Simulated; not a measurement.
# Mn4Ge4Ho4, PBE: a self-consistent calculation at fixed positions

Program: an electronic-structure code (development build), plane waves with its own PAW datasets. The cell matches entry 1533953 of the Crystallography Open Database, at 0.998 times its volume per atom.

## Input

Lengths are in Å, energies in eV and positions fractional. Keys for the starting density, mixing and convergence are left out.

```yaml
crystal:
  lattice:
    - [7.001268, 0.0, 0.0]
    - [0.0, 4.088237, 0.0]
    - [0.0, 0.0, 8.098526]
  atoms:
    - { symbol: Mn, position: [0.134, 0.25, 0.069] }
    - { symbol: Mn, position: [0.366, 0.75, 0.569] }
    - { symbol: Mn, position: [0.634, 0.25, 0.431] }
    - { symbol: Mn, position: [0.866, 0.75, 0.931] }
    - { symbol: Ge, position: [0.262, 0.25, 0.381] }
    - { symbol: Ge, position: [0.238, 0.75, 0.881] }
    - { symbol: Ge, position: [0.762, 0.25, 0.119] }
    - { symbol: Ge, position: [0.738, 0.75, 0.619] }
    - { symbol: Ho, position: [0.033, 0.25, 0.681] }
    - { symbol: Ho, position: [0.467, 0.75, 0.181] }
    - { symbol: Ho, position: [0.533, 0.25, 0.819] }
    - { symbol: Ho, position: [0.967, 0.75, 0.319] }
kpoints:
  mp_grid: { grid: [3, 5, 3], shift: [0.5, 0.5, 0.0] }
magnetization:
  spin_polarized: false
scf:
  occupations: { method: fermi_dirac }
  lower_state_search: "off"
hamiltonian:
  pseudopotentials: { kind: paw }
  xc: pbe
basis:
  ecutwfc: 420
```

## Result

- Free energy: -78045.3061 eV per cell, -6503.7755 eV per atom (its zero depends on the PAW datasets)
- Energy extrapolated to zero smearing: -78043.7903 eV per cell
- Valence electrons: 200
- k-points at the start of the run: 12
- Spin: not polarised

Electrons near each atom are the smooth valence density's integral over a sphere (radii in Å: Mn 1.40, Ge 1.40, Ho 1.40). The spheres may overlap, only waves up to 11 Å⁻¹ are summed, and the values aren't ionic charges.

| Atom | Electrons |
|---|---|
| Mn 1 | 14.34 |
| Mn 2 | 14.34 |
| Mn 3 | 14.34 |
| Mn 4 | 14.34 |
| Ge 5 | 13.07 |
| Ge 6 | 13.07 |
| Ge 7 | 13.07 |
| Ge 8 | 13.07 |
| Ho 9 | 18.99 |
| Ho 10 | 18.99 |
| Ho 11 | 18.99 |
| Ho 12 | 18.99 |

Long-wave Fourier components of the smooth valence density, as its integral over the cell times exp(-iG·r), in electrons:

| h k l | d, Å | Re | Im |
|---|---|---|---|
| 1 0 1 | 5.296 | 5.31 | 0.00 |
| 1 0 -1 | 5.296 | 5.31 | 0.00 |
| 0 0 2 | 4.049 | -6.88 | 0.00 |
| 0 1 1 | 3.650 | 6.74 | 0.00 |
| 0 1 -1 | 3.650 | -6.74 | 0.00 |
| 1 0 2 | 3.505 | 6.68 | 0.00 |
| 1 0 -2 | 3.505 | -6.68 | 0.00 |
| 2 0 0 | 3.501 | 7.90 | 0.00 |
| 1 1 1 | 3.236 | 5.01 | 0.00 |
| 1 1 -1 | 3.236 | 5.01 | 0.00 |
| 1 -1 1 | 3.236 | -5.01 | 0.00 |
| 1 -1 -1 | 3.236 | -5.01 | 0.00 |
| 2 0 1 | 3.213 | 6.83 | 0.00 |
| 2 0 -1 | 3.213 | -6.83 | 0.00 |

This state isn't known to be the ground state.
